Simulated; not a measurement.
# Ni4As4, PBE with spin-orbit coupling: a self-consistent calculation at fixed positions

Program: an electronic-structure code (development build), plane waves with its own PAW datasets. The cell is a known structure type with other elements put in, then strained and with its atoms displaced. It was generated, and needn't be a real material.

## Input

Lengths are in Å, energies in eV and positions fractional. Keys for the starting density, mixing and convergence are left out.

```yaml
crystal:
  lattice:
    - [5.398206, -0.087657, 0.179571]
    - [-0.097306, 6.181824, -0.038305]
    - [0.118508, -0.022773, 3.274335]
  atoms:
    - { symbol: Ni, position: [0.99065, 0.199961, 0.240455] }
    - { symbol: Ni, position: [0.000272, 0.806285, 0.738559] }
    - { symbol: Ni, position: [0.48424, 0.287642, 0.25336] }
    - { symbol: Ni, position: [0.491707, 0.699047, 0.744333] }
    - { symbol: As, position: [0.199019, 0.58343, 0.207349] }
    - { symbol: As, position: [0.803136, 0.416213, 0.731316] }
    - { symbol: As, position: [0.690949, 0.909449, 0.270515] }
    - { symbol: As, position: [0.324191, 0.096482, 0.71436] }
kpoints:
  mp_grid: { grid: [4, 3, 6], shift: [0.5, 0.5, 0.0] }
magnetization:
  noncollinear: true
  spin_orbit: true
scf:
  occupations: { method: fermi_dirac }
hamiltonian:
  pseudopotentials: { kind: paw_fr }
  xc: pbe
basis:
  ecutwfc: 420
```

## Result

- Free energy: -42785.8251 eV per cell, -5348.2281 eV per atom (its zero depends on the PAW datasets)
- Energy extrapolated to zero smearing: -42785.7468 eV per cell
- Valence electrons: 132
- k-points at the start of the run: 36
- Spin: spinor wavefunctions, with every site's spin moment under 0.01 μB

Electrons near each atom are the smooth valence density's integral over a sphere (radii in Å: Ni 1.38, As 1.40). The spheres may overlap, only waves up to 11 Å⁻¹ are summed, and the values aren't ionic charges.

| Atom | Electrons |
|---|---|
| Ni 1 | 17.92 |
| Ni 2 | 17.87 |
| Ni 3 | 18.28 |
| Ni 4 | 18.10 |
| As 5 | 14.36 |
| As 6 | 14.28 |
| As 7 | 14.39 |
| As 8 | 14.58 |

Long-wave Fourier components of the smooth valence density, as the integral over the cell of the density times exp(-iG·r), in electrons:

| h k l | d, Å | Re | Im |
|---|---|---|---|
| 0 1 0 | 6.179 | 0.90 | -1.04 |
| 1 0 0 | 5.386 | -2.12 | -1.10 |
| 1 -1 0 | 4.125 | 4.44 | 0.78 |
| 1 1 0 | 3.999 | 3.35 | 2.28 |
| 0 0 1 | 3.268 | -3.13 | 0.11 |
| 0 2 0 | 3.090 | -27.1 | -1.40 |
| 0 1 -1 | 2.903 | 26.7 | 1.79 |
| 1 0 1 | 2.884 | 2.07 | -3.25 |
| 0 1 1 | 2.876 | -34.5 | -0.53 |
| 1 -2 0 | 2.717 | 32.1 | -1.91 |
| 1 0 -1 | 2.712 | 2.73 | -1.99 |
| 2 0 0 | 2.693 | 24.0 | 6.79 |
| 1 2 0 | 2.644 | -28.2 | 5.34 |
| 1 -1 1 | 2.641 | 27.6 | 4.12 |

This state isn't known to be the ground state.
